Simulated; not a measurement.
# HgAs2O9Ti2Rb2, PBE: a self-consistent calculation at fixed positions

Program: an electronic-structure code (development build), plane waves with its own PAW datasets. The cell is a stack of two films. It was generated, and needn't be a real material.

## Input

Lengths are in Å, energies in eV and positions fractional. Keys for the starting density, mixing and convergence are left out.

```yaml
crystal:
  lattice:
    - [5.467047, 0.098182, -0.077575]
    - [-2.64796, 4.592145, -0.006162]
    - [-0.142754, -0.094916, 10.241872]
  atoms:
    - { symbol: Hg, position: [0.988398, 0.569949, 0.062459] }
    - { symbol: As, position: [0.337347, 0.232991, 0.279533] }
    - { symbol: As, position: [0.693009, 0.961462, 0.274362] }
    - { symbol: O, position: [0.407355, 0.611945, 0.187488] }
    - { symbol: O, position: [0.008144, 0.983175, 0.181901] }
    - { symbol: O, position: [0.60699, 0.203408, 0.183342] }
    - { symbol: O, position: [0.001093, 0.239303, 0.367273] }
    - { symbol: O, position: [0.629959, 0.584236, 0.359493] }
    - { symbol: O, position: [0.384451, 0.965342, 0.350429] }
    - { symbol: O, position: [0.895988, 0.003686, 0.631147] }
    - { symbol: O, position: [0.069771, 0.884362, 0.926255] }
    - { symbol: O, position: [0.386528, 0.023194, 0.646183] }
    - { symbol: Ti, position: [0.195648, 0.117722, 0.771443] }
    - { symbol: Ti, position: [0.593095, 0.878403, 0.500701] }
    - { symbol: Rb, position: [0.882915, 0.506233, 0.628026] }
    - { symbol: Rb, position: [0.568407, 0.893999, 0.931277] }
kpoints:
  mp_grid: { grid: [4, 4, 2], shift: [0.5, 0.0, 0.5] }
magnetization:
  spin_polarized: false
scf:
  occupations: { method: fermi_dirac, width: 0.0207 }
  lower_state_search: "off"
hamiltonian:
  pseudopotentials: { kind: paw }
  xc: pbe
basis:
  ecutwfc: 420
```

## Result

- Free energy: -40160.5898 eV per cell, -2510.0369 eV per atom (its zero depends on the PAW datasets)
- Energy extrapolated to zero smearing: -40160.5844 eV per cell
- Valence electrons: 146
- k-points at the start of the run: 16
- Spin: not polarised

Electrons near each atom are the smooth valence density's integral over a sphere (radii in Å: Hg 1.40, As 1.40, O 0.95, Ti 1.40, Rb 1.40). The spheres may overlap, only waves up to 11 Å⁻¹ are summed, and the values aren't ionic charges.

| Atom | Electrons |
|---|---|
| Hg 1 | 18.53 |
| As 2 | 15.43 |
| As 3 | 15.60 |
| O 4 | 5.60 |
| O 5 | 5.68 |
| O 6 | 5.77 |
| O 7 | 5.64 |
| O 8 | 5.65 |
| O 9 | 5.88 |
| O 10 | 5.65 |
| O 11 | 5.62 |
| O 12 | 5.61 |
| Ti 13 | 11.27 |
| Ti 14 | 11.08 |
| Rb 15 | 7.55 |
| Rb 16 | 7.52 |

Long-wave Fourier components of the smooth valence density, as its integral over the cell times exp(-iG·r), in electrons:

| h k l | d, Å | Re | Im |
|---|---|---|---|
| 0 0 1 | 10.238 | -1.59 | -33.0 |
| 0 0 2 | 5.119 | -20.3 | -5.04 |
| 1 0 0 | 4.783 | -0.54 | 3.33 |
| 0 1 0 | 4.638 | 29.3 | 2.17 |
| 1 -1 0 | 4.635 | -0.87 | -0.51 |
| 1 0 -1 | 4.390 | 12.3 | -23.1 |
| 1 0 1 | 4.279 | 27.2 | 7.25 |
| 0 1 -1 | 4.254 | -10.0 | 4.57 |
| 1 -1 -1 | 4.245 | -20.5 | -13.5 |
| 1 -1 1 | 4.200 | 2.19 | -14.3 |
| 0 1 1 | 4.196 | -19.3 | 12.1 |
| 1 0 -2 | 3.555 | 7.12 | 28.5 |
| 0 1 -2 | 3.469 | -22.2 | 12.6 |
| 1 -1 -2 | 3.461 | -15.5 | -11.8 |

This state isn't known to be the ground state.
